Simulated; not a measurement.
# Mg2Lu2Cd2Te6, PBE: a self-consistent calculation at fixed positions

Program: an electronic-structure code (development build), plane waves with its own PAW datasets. The cell is a known structure type with other elements put in, then strained and with its atoms displaced. It was generated, and needn't be a real material.

## Input

Lengths are in Å, energies in eV and positions fractional. Keys for the starting density, mixing and convergence are left out.

```yaml
crystal:
  lattice:
    - [4.212828, 0.00183, 0.021001]
    - [2.102946, -8.025766, 0.051086]
    - [-0.05516, 0.056257, -10.924247]
  atoms:
    - { symbol: Mg, position: [0.786935, 0.519544, 0.243521] }
    - { symbol: Mg, position: [0.247261, 0.481702, 0.76497] }
    - { symbol: Lu, position: [0.997814, 0.001598, 0.479864] }
    - { symbol: Lu, position: [0.041659, 0.992809, 0.001201] }
    - { symbol: Cd, position: [0.446979, 0.104987, 0.244869] }
    - { symbol: Cd, position: [0.560905, 0.92123, 0.742656] }
    - { symbol: Te, position: [0.419823, 0.239071, 0.467116] }
    - { symbol: Te, position: [0.603843, 0.761051, 0.9595] }
    - { symbol: Te, position: [0.628388, 0.756228, 0.538139] }
    - { symbol: Te, position: [0.394715, 0.236143, 0.049101] }
    - { symbol: Te, position: [0.071768, 0.872924, 0.241296] }
    - { symbol: Te, position: [0.99289, 0.083346, 0.762318] }
kpoints:
  mp_grid: { grid: [5, 3, 2], shift: [0.5, 0.5, 0.5] }
magnetization:
  spin_polarized: false
scf:
  occupations: { method: fermi_dirac }
  lower_state_search: "off"
hamiltonian:
  pseudopotentials: { kind: paw }
  xc: pbe
basis:
  ecutwfc: 420
```

## Result

- Free energy: -91704.2547 eV per cell, -7642.0212 eV per atom (its zero depends on the PAW datasets)
- Energy extrapolated to zero smearing: -91704.1693 eV per cell
- Valence electrons: 206
- k-points at the start of the run: 15
- Spin: not polarised

Electrons near each atom are the smooth valence density's integral over a sphere (radii in Å: Mg 1.40, Lu 1.40, Cd 1.40, Te 1.40). The spheres may overlap, only waves up to 11 Å⁻¹ are summed, and the values aren't ionic charges.

| Atom | Electrons |
|---|---|
| Mg 1 | 8.57 |
| Mg 2 | 8.56 |
| Lu 3 | 23.00 |
| Lu 4 | 23.13 |
| Cd 5 | 19.08 |
| Cd 6 | 19.19 |
| Te 7 | 14.28 |
| Te 8 | 14.28 |
| Te 9 | 14.25 |
| Te 10 | 14.35 |
| Te 11 | 14.31 |
| Te 12 | 14.47 |

Long-wave Fourier components of the smooth valence density, as its integral over the cell times exp(-iG·r), in electrons:

| h k l | d, Å | Re | Im |
|---|---|---|---|
| 0 0 1 | 10.923 | 2.76 | -3.58 |
| 0 1 0 | 8.026 | 86.3 | 1.58 |
| 0 1 -1 | 6.500 | 15.3 | -0.01 |
| 0 1 1 | 6.437 | -13.7 | 1.50 |
| 0 0 2 | 5.462 | 11.6 | 1.89 |
| 0 1 -2 | 4.537 | 13.0 | -1.81 |
| 0 1 2 | 4.494 | 12.6 | 3.15 |
| 1 0 0 | 4.076 | -3.32 | -6.18 |
| 1 1 0 | 4.074 | -4.64 | -0.07 |
| 0 2 0 | 4.013 | 26.5 | -0.34 |
| 1 1 -1 | 3.832 | -8.56 | -3.64 |
| 1 0 -1 | 3.827 | 9.32 | -6.76 |
| 1 0 1 | 3.810 | -6.63 | -11.1 |
| 1 1 1 | 3.802 | 10.0 | -8.66 |

This state isn't known to be the ground state.
